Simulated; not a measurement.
# Cs2Co2Br6, PBE0: a self-consistent calculation at fixed positions

Program: an electronic-structure code (development build), plane waves with its own PAW datasets. The cell is a known structure type with other elements put in, at an estimated volume. It was generated, and needn't be a real material.

## Input

Lengths are in Å, energies in eV and positions fractional. Keys for the starting density, mixing and convergence are left out.

```yaml
crystal:
  lattice:
    - [7.394922, 0.0, 0.0]
    - [-3.697461, 6.404192, 0.0]
    - [0.0, 0.0, 6.129608]
  atoms:
    - { symbol: Cs, position: [0.3333, 0.6667, 0.75] }
    - { symbol: Cs, position: [0.6666, 0.3333, 0.25] }
    - { symbol: Co, position: [0.0, 0.0, 0.0] }
    - { symbol: Co, position: [0.0, 0.0, 0.5] }
    - { symbol: Br, position: [0.15346, 0.30692, 0.25] }
    - { symbol: Br, position: [0.84654, 0.15346, 0.75] }
    - { symbol: Br, position: [0.69308, 0.84654, 0.25] }
    - { symbol: Br, position: [0.84654, 0.69308, 0.75] }
    - { symbol: Br, position: [0.15346, 0.84654, 0.25] }
    - { symbol: Br, position: [0.30692, 0.15346, 0.75] }
kpoints:
  mp_grid: { grid: [2, 2, 2], shift: [0, 0, 0] }
magnetization:
  spin_polarized: false
scf:
  occupations: { method: fermi_dirac }
hamiltonian:
  pseudopotentials: { kind: paw }
  xc: pbe0
basis:
  ecutwfc: 420
```

## Result

The hybrid ran on the mesh above. Its free energy and density were then corrected to a 3×3×3 mesh, by adding the change that a PBE run showed between the two meshes.

- Free energy: -38316.4652 eV per cell, -3831.6465 eV per atom (its zero depends on the PAW datasets)
- Valence electrons: 94
- k-points at the start of the run: 6
- Spin: not polarised

Electrons near each atom are the smooth valence density's integral over a sphere (radii in Å: Cs 1.40, Co 1.39, Br 1.40). The spheres may overlap, only waves up to 11 Å⁻¹ are summed, and the values aren't ionic charges.

| Atom | Electrons |
|---|---|
| Cs 1 | 6.66 |
| Cs 2 | 6.66 |
| Co 3 | 16.49 |
| Co 4 | 16.49 |
| Br 5 | 6.17 |
| Br 6 | 6.17 |
| Br 7 | 6.17 |
| Br 8 | 6.17 |
| Br 9 | 6.17 |
| Br 10 | 6.17 |

Long-wave Fourier components of the smooth valence density, as its integral over the cell times exp(-iG·r), in electrons:

| h k l | d, Å | Re | Im |
|---|---|---|---|
| 0 1 0 | 6.404 | 33.8 | 0.00 |
| 1 0 0 | 6.404 | 33.8 | 0.00 |
| 1 -1 0 | 6.404 | 33.8 | 0.00 |
| 0 1 1 | 4.428 | -2.39 | 0.00 |
| 0 1 -1 | 4.428 | 2.39 | 0.00 |
| 1 0 1 | 4.428 | 2.39 | 0.00 |
| 1 0 -1 | 4.428 | -2.39 | 0.00 |
| 1 -1 1 | 4.428 | -2.39 | 0.00 |
| 1 -1 -1 | 4.428 | 2.39 | 0.00 |
| 1 1 0 | 3.697 | 28.3 | 0.00 |
| 1 -2 0 | 3.697 | 28.3 | 0.00 |
| 2 -1 0 | 3.697 | 28.3 | 0.01 |
| 0 2 0 | 3.202 | 13.1 | 0.00 |
| 2 0 0 | 3.202 | 13.1 | 0.00 |

This state isn't known to be the ground state.
